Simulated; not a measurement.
# Ir4Lu4Si4, r2SCAN: a self-consistent calculation at fixed positions

Program: an electronic-structure code (development build), plane waves with its own PAW datasets. The cell is a slab in vacuum. It was generated, and needn't be a real material.

## Input

Lengths are in Å, energies in eV and positions fractional. Keys for the starting density, mixing and convergence are left out.

```yaml
crystal:
  lattice:
    - [7.104158, 0.0, 0.0]
    - [0.179453, 6.558017, 0.0]
    - [0.0, 0.0, 14.791407]
  atoms:
    - { symbol: Ir, position: [0.433896, 0.334369, 0.193239] }
    - { symbol: Ir, position: [0.95439, 0.157953, 0.064846] }
    - { symbol: Ir, position: [0.074071, 0.829651, 0.203764] }
    - { symbol: Ir, position: [0.549748, 0.636847, 0.070485] }
    - { symbol: Lu, position: [0.69535, 0.992998, 0.198582] }
    - { symbol: Lu, position: [0.195391, 0.50021, 0.077273] }
    - { symbol: Lu, position: [0.810355, 0.479724, 0.207852] }
    - { symbol: Lu, position: [0.336566, 0.018076, 0.07096] }
    - { symbol: Si, position: [0.114512, 0.205827, 0.197734] }
    - { symbol: Si, position: [0.611168, 0.305826, 0.077988] }
    - { symbol: Si, position: [0.389218, 0.741085, 0.203509] }
    - { symbol: Si, position: [0.867087, 0.798781, 0.075174] }
kpoints:
  mp_grid: { grid: [3, 3, 1], shift: [0.0, 0.0, 0.0] }
magnetization:
  spin_polarized: false
scf:
  occupations: { method: gaussian, width: 0.0146 }
  lower_state_search: "off"
hamiltonian:
  pseudopotentials: { kind: paw }
  xc: r2scan
basis:
  ecutwfc: 500
```

## Result

- Free energy: -109324.7423 eV per cell, -9110.3952 eV per atom (its zero depends on the PAW datasets)
- Energy extrapolated to zero smearing: -109324.7416 eV per cell
- Valence electrons: 184
- k-points at the start of the run: 5
- Spin: not polarised

Electrons near each atom are the smooth valence density's integral over a sphere (radii in Å: Ir 1.40, Lu 1.40, Si 1.40). The spheres may overlap, only waves up to 11 Å⁻¹ are summed, and the values aren't ionic charges.

| Atom | Electrons |
|---|---|
| Ir 1 | 16.42 |
| Ir 2 | 16.15 |
| Ir 3 | 16.19 |
| Ir 4 | 16.35 |
| Lu 5 | 23.10 |
| Lu 6 | 23.13 |
| Lu 7 | 22.97 |
| Lu 8 | 23.07 |
| Si 9 | 3.84 |
| Si 10 | 4.39 |
| Si 11 | 3.78 |
| Si 12 | 3.64 |

Long-wave Fourier components of the smooth valence density, as its integral over the cell times exp(-iG·r), in electrons:

| h k l | d, Å | Re | Im |
|---|---|---|---|
| 0 0 1 | 14.791 | 108 | -125 |
| 0 0 2 | 7.396 | -16.7 | -114 |
| 1 0 0 | 7.101 | -3.92 | -2.15 |
| 0 1 0 | 6.558 | -1.40 | -5.22 |
| 1 0 1 | 6.402 | 6.63 | -15.8 |
| 1 0 -1 | 6.402 | -16.3 | -18.4 |
| 0 1 1 | 5.995 | -2.65 | -3.09 |
| 0 1 -1 | 5.995 | 2.11 | -6.29 |
| 1 0 2 | 5.122 | -12.6 | -30.7 |
| 1 0 -2 | 5.122 | 4.67 | -41.3 |
| 0 0 3 | 4.931 | -44.0 | -28.0 |
| 0 1 2 | 4.907 | -3.13 | -1.31 |
| 0 1 -2 | 4.907 | 5.44 | -3.62 |
| 1 1 0 | 4.885 | -2.82 | 1.54 |

This state isn't known to be the ground state.
